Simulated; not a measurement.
# Cs2Ni2Cl6, r2SCAN: a self-consistent calculation at fixed positions

Program: an electronic-structure code (development build), plane waves with its own PAW datasets. The cell is a known structure type with other elements put in, at an estimated volume. It was generated, and needn't be a real material.

## Input

Lengths are in Å, energies in eV and positions fractional. Keys for the starting density, mixing and convergence are left out.

```yaml
crystal:
  lattice:
    - [7.166695, 0.0, 0.0]
    - [-3.583347, 6.206541, 0.0]
    - [0.0, 0.0, 6.002016]
  atoms:
    - { symbol: Cs, position: [0.3333, 0.6667, 0.75] }
    - { symbol: Cs, position: [0.6666, 0.3333, 0.25] }
    - { symbol: Ni, position: [0.0, 0.0, 0.0] }
    - { symbol: Ni, position: [0.0, 0.0, 0.5] }
    - { symbol: Cl, position: [0.1545, 0.8455, 0.25] }
    - { symbol: Cl, position: [0.309, 0.1545, 0.75] }
    - { symbol: Cl, position: [0.1545, 0.309, 0.25] }
    - { symbol: Cl, position: [0.8455, 0.1545, 0.75] }
    - { symbol: Cl, position: [0.691, 0.8455, 0.25] }
    - { symbol: Cl, position: [0.8455, 0.691, 0.75] }
kpoints:
  mp_grid: { grid: [3, 3, 3], shift: [0.0, 0.0, 0.5] }
magnetization:
  spin_polarized: false
scf:
  occupations: { method: fermi_dirac }
  lower_state_search: "off"
hamiltonian:
  pseudopotentials: { kind: paw }
  xc: r2scan
basis:
  ecutwfc: 500
```

## Result

- Free energy: -29577.0141 eV per cell, -2957.7014 eV per atom (its zero depends on the PAW datasets)
- Energy extrapolated to zero smearing: -29576.8078 eV per cell
- Valence electrons: 96
- k-points at the start of the run: 8
- Spin: not polarised

Electrons near each atom are the smooth valence density's integral over a sphere (radii in Å: Cs 1.40, Ni 1.38, Cl 1.28). The spheres may overlap, only waves up to 11 Å⁻¹ are summed, and the values aren't ionic charges.

| Atom | Electrons |
|---|---|
| Cs 1 | 6.70 |
| Cs 2 | 6.70 |
| Ni 3 | 17.32 |
| Ni 4 | 17.32 |
| Cl 5 | 6.23 |
| Cl 6 | 6.23 |
| Cl 7 | 6.23 |
| Cl 8 | 6.23 |
| Cl 9 | 6.23 |
| Cl 10 | 6.23 |

Long-wave Fourier components of the smooth valence density, as its integral over the cell times exp(-iG·r), in electrons:

| h k l | d, Å | Re | Im |
|---|---|---|---|
| 0 1 0 | 6.207 | 35.7 | 0.00 |
| 1 0 0 | 6.207 | 35.7 | 0.00 |
| 1 -1 0 | 6.207 | 35.7 | 0.00 |
| 0 1 1 | 4.315 | -1.52 | 0.00 |
| 0 1 -1 | 4.315 | 1.52 | 0.00 |
| 1 0 1 | 4.315 | 1.51 | 0.00 |
| 1 0 -1 | 4.315 | -1.51 | 0.00 |
| 1 -1 1 | 4.315 | -1.51 | 0.00 |
| 1 -1 -1 | 4.315 | 1.51 | 0.00 |
| 1 1 0 | 3.583 | 28.7 | 0.00 |
| 1 -2 0 | 3.583 | 28.7 | 0.00 |
| 2 -1 0 | 3.583 | 28.7 | 0.01 |
| 0 2 0 | 3.103 | 13.5 | 0.00 |
| 2 0 0 | 3.103 | 13.5 | 0.00 |

This state isn't known to be the ground state.
